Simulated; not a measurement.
# MgSc, r2SCAN: a self-consistent calculation at fixed positions

Program: an electronic-structure code (development build), plane waves with its own PAW datasets. The cell is a known structure type with other elements put in, at an estimated volume. It was generated, and needn't be a real material.

## Input

Lengths are in Å, energies in eV and positions fractional. Keys for the starting density, mixing and convergence are left out.

```yaml
crystal:
  lattice:
    - [3.40404, 0.0, 0.0]
    - [0.0, 3.40404, 0.0]
    - [0.0, 0.0, 3.40404]
  atoms:
    - { symbol: Mg, position: [0.5, 0.5, 0.5] }
    - { symbol: Sc, position: [0.0, 0.0, 0.0] }
kpoints:
  mp_grid: { grid: [5, 5, 5], shift: [0.0, 0.0, 0.0] }
magnetization:
  spin_polarized: false
scf:
  occupations: { method: fermi_dirac }
  lower_state_search: "off"
hamiltonian:
  pseudopotentials: { kind: paw }
  xc: r2scan
basis:
  ecutwfc: 500
```

## Result

- Free energy: -4066.9302 eV per cell, -2033.4651 eV per atom (its zero depends on the PAW datasets)
- Energy extrapolated to zero smearing: -4066.9057 eV per cell
- Valence electrons: 21
- k-points at the start of the run: 10
- Spin: not polarised

Electrons near each atom are the smooth valence density's integral over a sphere (radii in Å: Mg 1.40, Sc 1.40). The spheres may overlap, only waves up to 11 Å⁻¹ are summed, and the values aren't ionic charges.

| Atom | Electrons |
|---|---|
| Mg 1 | 9.21 |
| Sc 2 | 9.50 |

Long-wave Fourier components of the smooth valence density, as its integral over the cell times exp(-iG·r), in electrons:

| h k l | d, Å | Re | Im |
|---|---|---|---|
| 0 0 1 | 3.404 | -0.61 | 0.00 |
| 0 1 0 | 3.404 | -0.61 | 0.00 |
| 1 0 0 | 3.404 | -0.61 | 0.00 |
| 0 1 1 | 2.407 | 11.4 | 0.00 |
| 0 1 -1 | 2.407 | 11.4 | 0.00 |
| 1 0 1 | 2.407 | 11.4 | 0.00 |
| 1 0 -1 | 2.407 | 11.4 | 0.00 |
| 1 1 0 | 2.407 | 11.4 | 0.00 |
| 1 -1 0 | 2.407 | 11.4 | 0.00 |
| 1 1 1 | 1.965 | -1.63 | 0.00 |
| 1 1 -1 | 1.965 | -1.63 | 0.00 |
| 1 -1 1 | 1.965 | -1.63 | 0.00 |
| 1 -1 -1 | 1.965 | -1.63 | 0.00 |
| 0 0 2 | 1.702 | 8.39 | 0.00 |

This state isn't known to be the ground state.
